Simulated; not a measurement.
# AsNiYb, a composed functional: a self-consistent calculation at fixed positions

Program: an electronic-structure code (development build), plane waves with its own PAW datasets. The cell is a known structure type with other elements put in, then strained and with its atoms displaced. It was generated, and needn't be a real material.

## Input

Lengths are in Å, energies in eV and positions fractional. Keys for the starting density, mixing and convergence are left out.

```yaml
crystal:
  lattice:
    - [-0.001781, 3.014934, 2.834248]
    - [3.020679, -0.039075, 2.871543]
    - [2.992504, 3.024053, -0.0109]
  atoms:
    - { symbol: As, position: [0.999899, 0.017367, 0.968714] }
    - { symbol: Ni, position: [0.257326, 0.229211, 0.236488] }
    - { symbol: Yb, position: [0.509283, 0.496151, 0.489583] }
kpoints:
  mp_grid: { grid: [5, 5, 5], shift: [0.0, 0.5, 0.0] }
magnetization:
  spin_polarized: false
scf:
  occupations: { method: fermi_dirac }
  lower_state_search: "off"
hamiltonian:
  pseudopotentials: { kind: paw }
  xc: { exchange: { rpw86: 0.8, b88: 0.2 }, correlation: lda }
basis:
  ecutwfc: 420
```

## Result

- Free energy: -24755.1114 eV per cell, -8251.7038 eV per atom (its zero depends on the PAW datasets)
- Energy extrapolated to zero smearing: -24755.0167 eV per cell
- Valence electrons: 57
- k-points at the start of the run: 63
- Spin: not polarised

Electrons near each atom are the smooth valence density's integral over a sphere (radii in Å: As 1.40, Ni 1.38, Yb 1.40). The spheres may overlap, only waves up to 11 Å⁻¹ are summed, and the values aren't ionic charges.

| Atom | Electrons |
|---|---|
| As 1 | 14.38 |
| Ni 2 | 18.03 |
| Yb 3 | 22.38 |

Long-wave Fourier components of the smooth valence density, as its integral over the cell times exp(-iG·r), in electrons:

| h k l | d, Å | Re | Im |
|---|---|---|---|
| 0 1 0 | 3.464 | -4.90 | -16.1 |
| 0 0 1 | 3.421 | -5.64 | -13.5 |
| 1 0 0 | 3.405 | -7.33 | -13.5 |
| 1 1 1 | 3.404 | -9.18 | 14.7 |
| 1 0 1 | 3.039 | 12.8 | 1.59 |
| 0 1 1 | 3.007 | 13.2 | -0.57 |
| 1 1 0 | 2.858 | 12.4 | -2.74 |
| 1 -1 0 | 2.148 | 31.3 | -2.17 |
| 1 1 2 | 2.127 | 30.6 | 6.14 |
| 0 1 -1 | 2.099 | 30.5 | -2.26 |
| 1 2 1 | 2.081 | 30.1 | 3.74 |
| 2 1 1 | 2.065 | 30.3 | 1.65 |
| 1 0 -1 | 2.062 | 30.1 | -4.36 |
| 1 -1 1 | 1.835 | -5.44 | -7.51 |

This state isn't known to be the ground state.
